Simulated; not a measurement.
# Se2Ce2Si2, PBE: a self-consistent calculation at fixed positions

Program: an electronic-structure code (development build), plane waves with its own PAW datasets. The cell is a known structure type with other elements put in, then strained and with its atoms displaced. It was generated, and needn't be a real material.

## Input

Lengths are in Å, energies in eV and positions fractional. Keys for the starting density, mixing and convergence are left out.

```yaml
crystal:
  lattice:
    - [4.573287, -0.035079, -0.028996]
    - [-0.035079, 4.621176, -0.010236]
    - [-0.047629, -0.016813, 7.475534]
  atoms:
    - { symbol: Se, position: [0.751496, 0.271403, 0.998735] }
    - { symbol: Se, position: [0.247203, 0.730085, 0.014974] }
    - { symbol: Ce, position: [0.261869, 0.283349, 0.673894] }
    - { symbol: Ce, position: [0.748585, 0.736811, 0.325233] }
    - { symbol: Si, position: [0.271828, 0.239944, 0.162803] }
    - { symbol: Si, position: [0.772546, 0.797063, 0.829773] }
kpoints:
  mp_grid: { grid: [4, 4, 3], shift: [0.0, 0.0, 0.5] }
magnetization:
  spin_polarized: false
scf:
  occupations: { method: methfessel_paxton, width: 0.0626 }
  lower_state_search: "off"
hamiltonian:
  pseudopotentials: { kind: paw }
  xc: pbe
basis:
  ecutwfc: 420
```

## Result

- Free energy: -25360.8305 eV per cell, -4226.8051 eV per atom (its zero depends on the PAW datasets)
- Energy extrapolated to zero smearing: -25360.8302 eV per cell
- Valence electrons: 64
- k-points at the start of the run: 26
- Spin: not polarised

Electrons near each atom are the smooth valence density's integral over a sphere (radii in Å: Se 1.40, Ce 1.40, Si 1.40). The spheres may overlap, only waves up to 11 Å⁻¹ are summed, and the values aren't ionic charges.

| Atom | Electrons |
|---|---|
| Se 1 | 15.12 |
| Se 2 | 15.12 |
| Ce 3 | 9.22 |
| Ce 4 | 9.23 |
| Si 5 | 3.20 |
| Si 6 | 3.09 |

Long-wave Fourier components of the smooth valence density, as its integral over the cell times exp(-iG·r), in electrons:

| h k l | d, Å | Re | Im |
|---|---|---|---|
| 0 0 1 | 7.475 | 23.7 | -1.22 |
| 0 1 0 | 4.621 | -4.83 | 0.07 |
| 1 0 0 | 4.573 | -0.27 | 0.03 |
| 0 1 -1 | 3.938 | -11.7 | 0.02 |
| 1 0 -1 | 3.923 | -6.54 | -0.07 |
| 0 1 1 | 3.922 | 7.49 | -0.36 |
| 1 0 1 | 3.879 | 7.60 | 0.06 |
| 0 0 2 | 3.737 | 15.3 | -2.25 |
| 1 -1 0 | 3.275 | -9.92 | 0.06 |
| 1 1 0 | 3.226 | 10.2 | 1.58 |
| 1 -1 -1 | 3.006 | -23.5 | -1.27 |
| 1 -1 1 | 2.994 | -25.5 | 0.56 |
| 1 1 -1 | 2.975 | 25.9 | 0.53 |
| 1 1 1 | 2.949 | 22.5 | -0.84 |

This state isn't known to be the ground state.
